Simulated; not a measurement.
# PrPb3, r2SCAN: a self-consistent calculation at fixed positions

Program: an electronic-structure code (development build), plane waves with its own PAW datasets. The cell is strained, with displaced atoms. It was generated, and needn't be a real material.

## Input

Lengths are in Å, energies in eV and positions fractional. Keys for the starting density, mixing and convergence are left out.

```yaml
crystal:
  lattice:
    - [4.784557, 0.0043, -4.1e-05]
    - [0.0043, 4.791274, -0.000829]
    - [-4.1e-05, -0.000829, 4.790144]
  atoms:
    - { symbol: Pr, position: [0.977639, 0.97359, 0.998811] }
    - { symbol: Pb, position: [0.047097, 0.50533, 0.439597] }
    - { symbol: Pb, position: [0.448657, 0.052451, 0.49892] }
    - { symbol: Pb, position: [0.451636, 0.504161, 0.983186] }
kpoints:
  mp_grid: { grid: [4, 4, 4], shift: [0.0, 0.5, 0.5] }
magnetization:
  spin_polarized: true
scf:
  occupations: { method: fermi_dirac }
hamiltonian:
  pseudopotentials: { kind: paw }
  xc: r2scan
basis:
  ecutwfc: 500
```

## Result

- Free energy: -42712.6995 eV per cell, -10678.1749 eV per atom (its zero depends on the PAW datasets)
- Energy extrapolated to zero smearing: -42712.6369 eV per cell
- Valence electrons: 55
- k-points at the start of the run: 32
- Spin: collinear
- Total spin moment of the cell: about 2.6 μB

Electrons near each atom are the smooth valence density's integral over a sphere (radii in Å: Pr 1.40, Pb 1.40). The spheres may overlap, only waves up to 11 Å⁻¹ are summed, and the values aren't ionic charges. The spin moments are the program's own, from other spheres that don't overlap.

| Atom | Electrons | Spin moment, μB |
|---|---|---|
| Pr 1 | 10.52 | 2.37 |
| Pb 2 | 12.21 | 0.00 |
| Pb 3 | 12.16 | 0.01 |
| Pb 4 | 12.17 | 0.01 |

Long-wave Fourier components of the smooth valence density, as the integral over the cell of the density times exp(-iG·r), in electrons:

| h k l | d, Å | Re | Im |
|---|---|---|---|
| 0 1 0 | 4.791 | -2.36 | -1.30 |
| 0 0 1 | 4.790 | -0.97 | -2.84 |
| 1 0 0 | 4.785 | -1.18 | -8.41 |
| 1 1 0 | 3.389 | -2.07 | 7.05 |
| 0 1 -1 | 3.388 | -2.14 | 1.58 |
| 0 1 1 | 3.387 | -2.02 | 5.99 |
| 1 0 -1 | 3.385 | -0.38 | 7.09 |
| 1 0 1 | 3.385 | -1.70 | -0.43 |
| 1 -1 0 | 3.382 | -0.38 | -0.43 |
| 1 1 -1 | 2.767 | 23.6 | -1.90 |
| 1 1 1 | 2.766 | 24.8 | 4.44 |
| 1 -1 1 | 2.763 | 23.4 | 7.76 |
| 1 -1 -1 | 2.763 | 22.6 | 1.36 |
| 0 2 0 | 2.396 | 19.4 | -2.93 |

This state isn't known to be the ground state. An open f shell has many self-consistent states, and a run often ends in a higher one.
